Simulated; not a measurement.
# Co2F4H2, r2SCAN: a self-consistent calculation at fixed positions

Program: an electronic-structure code (development build), plane waves with its own PAW datasets. The cell is a known structure type with other elements put in, at an estimated volume. It was generated, and needn't be a real material.

## Input

Lengths are in Å, energies in eV and positions fractional. Keys for the starting density, mixing and convergence are left out.

```yaml
crystal:
  lattice:
    - [-4.03938631, 0.0, 0.0]
    - [0.0, 0.0, 3.1939329]
    - [0.0, 6.52877486, 1.59696645]
  atoms:
    - { symbol: Co, position: [0.75, 0.322, 0.356] }
    - { symbol: Co, position: [0.25, 0.678, 0.644] }
    - { symbol: F, position: [0.75, 0.718, 0.564] }
    - { symbol: F, position: [0.25, 0.282, 0.436] }
    - { symbol: F, position: [0.75, 0.925, 0.15] }
    - { symbol: F, position: [0.25, 0.075, 0.85] }
    - { symbol: H, position: [0.0, 0.0, 0.0] }
    - { symbol: H, position: [0.5, 0.0, 0.0] }
kpoints:
  mp_grid: { grid: [5, 6, 3], shift: [0.5, 0.5, 0.0] }
magnetization:
  spin_polarized: true
scf:
  occupations: { method: gaussian, width: 0.082 }
hamiltonian:
  pseudopotentials: { kind: paw }
  xc: r2scan
basis:
  ecutwfc: 500
```

## Result

- Free energy: -13529.6750 eV per cell, -1691.2094 eV per atom (its zero depends on the PAW datasets)
- Energy extrapolated to zero smearing: -13529.6624 eV per cell
- Valence electrons: 64
- k-points at the start of the run: 27
- Spin: collinear
- Total spin moment of the cell: about 4.8 μB

Electrons near each atom are the smooth valence density's integral over a sphere (radii in Å: Co 1.39, F 0.96, H 0.66). The spheres may overlap, only waves up to 11 Å⁻¹ are summed, and the values aren't ionic charges. The spin moments are the program's own, from other spheres that don't overlap.

| Atom | Electrons | Spin moment, μB |
|---|---|---|
| Co 1 | 16.45 | 2.17 |
| Co 2 | 16.45 | 2.17 |
| F 3 | 6.79 | 0.08 |
| F 4 | 6.79 | 0.08 |
| F 5 | 6.72 | 0.02 |
| F 6 | 6.72 | 0.02 |
| H 7 | 0.48 | 0.00 |
| H 8 | 0.48 | 0.00 |

Long-wave Fourier components of the smooth valence density, as its integral over the cell times exp(-iG·r), in electrons:

| h k l | d, Å | Re | Im |
|---|---|---|---|
| 0 0 1 | 6.529 | -22.3 | 0.00 |
| 1 0 1 | 3.435 | 25.7 | 0.00 |
| 1 0 -1 | 3.435 | -25.7 | 0.00 |
| 0 0 2 | 3.264 | -0.70 | 0.00 |
| 0 1 0 | 3.103 | -2.65 | 0.00 |
| 0 1 1 | 3.103 | -2.65 | 0.00 |
| 0 1 2 | 2.575 | 30.7 | 0.00 |
| 0 1 -1 | 2.575 | 30.7 | 0.00 |
| 1 0 2 | 2.539 | -5.94 | 0.00 |
| 1 0 -2 | 2.539 | 5.94 | 0.00 |
| 1 1 0 | 2.461 | 6.54 | 0.00 |
| 1 1 1 | 2.461 | -6.54 | 0.00 |
| 1 -1 0 | 2.461 | -6.54 | 0.00 |
| 1 -1 -1 | 2.461 | 6.54 | 0.00 |

This state isn't known to be the ground state.
